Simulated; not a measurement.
# Cd2V4O8, PBE: a self-consistent calculation at fixed positions

Program: an electronic-structure code (development build), plane waves with its own PAW datasets. The cell is strained, with displaced atoms. It was generated, and needn't be a real material.

## Input

Lengths are in Å, energies in eV and positions fractional. Keys for the starting density, mixing and convergence are left out.

```yaml
crystal:
  lattice:
    - [0.051111, 4.572357, 4.322899]
    - [4.260457, 0.112094, 4.261917]
    - [4.40571, 4.656628, -0.033159]
  atoms:
    - { symbol: Cd, position: [0.99046, 0.015867, 0.995668] }
    - { symbol: Cd, position: [0.251996, 0.191238, 0.250816] }
    - { symbol: V, position: [0.625413, 0.61654, 0.62156] }
    - { symbol: V, position: [0.15108, 0.593128, 0.608339] }
    - { symbol: V, position: [0.647781, 0.663982, 0.10161] }
    - { symbol: V, position: [0.605232, 0.168841, 0.629131] }
    - { symbol: O, position: [0.404207, 0.355925, 0.416695] }
    - { symbol: O, position: [0.448881, 0.848759, 0.866839] }
    - { symbol: O, position: [0.37768, 0.404618, 0.817378] }
    - { symbol: O, position: [0.888316, 0.386558, 0.846925] }
    - { symbol: O, position: [0.818292, 0.415102, 0.378224] }
    - { symbol: O, position: [0.864337, 0.86317, 0.834714] }
    - { symbol: O, position: [0.397862, 0.823831, 0.406462] }
    - { symbol: O, position: [0.845159, 0.861164, 0.441558] }
kpoints:
  mp_grid: { grid: [4, 4, 4], shift: [0.5, 0.0, 0.5] }
magnetization:
  spin_polarized: false
scf:
  occupations: { method: fermi_dirac }
  lower_state_search: "off"
hamiltonian:
  pseudopotentials: { kind: paw }
  xc: pbe
basis:
  ecutwfc: 420
```

## Result

- Free energy: -32700.5939 eV per cell, -2335.7567 eV per atom (its zero depends on the PAW datasets)
- Energy extrapolated to zero smearing: -32700.3205 eV per cell
- Valence electrons: 140
- k-points at the start of the run: 32
- Spin: not polarised

Electrons near each atom are the smooth valence density's integral over a sphere (radii in Å: Cd 1.40, V 1.40, O 0.95). The spheres may overlap, only waves up to 11 Å⁻¹ are summed, and the values aren't ionic charges.

| Atom | Electrons |
|---|---|
| Cd 1 | 19.08 |
| Cd 2 | 19.03 |
| V 3 | 12.71 |
| V 4 | 12.81 |
| V 5 | 12.66 |
| V 6 | 13.12 |
| O 7 | 5.71 |
| O 8 | 5.67 |
| O 9 | 5.78 |
| O 10 | 5.76 |
| O 11 | 5.73 |
| O 12 | 5.72 |
| O 13 | 5.81 |
| O 14 | 5.64 |

Long-wave Fourier components of the smooth valence density, as its integral over the cell times exp(-iG·r), in electrons:

| h k l | d, Å | Re | Im |
|---|---|---|---|
| 0 0 1 | 5.166 | -4.52 | 5.81 |
| 1 1 1 | 5.110 | -11.2 | -1.51 |
| 1 0 0 | 5.039 | -4.33 | 3.36 |
| 0 1 0 | 4.943 | 1.82 | -0.67 |
| 1 0 1 | 4.555 | 3.86 | 1.76 |
| 1 1 0 | 4.308 | -2.82 | -5.54 |
| 0 1 1 | 4.304 | 8.56 | -7.14 |
| 1 1 2 | 3.200 | 29.5 | 4.50 |
| 2 1 1 | 3.141 | 28.7 | 2.27 |
| 0 1 -1 | 3.119 | 28.7 | 9.20 |
| 1 0 -1 | 3.079 | 29.6 | 4.29 |
| 1 -1 0 | 3.061 | 29.0 | -0.81 |
| 1 2 1 | 3.012 | 23.7 | 5.15 |
| 1 0 2 | 2.753 | 17.7 | 22.9 |

This state isn't known to be the ground state.
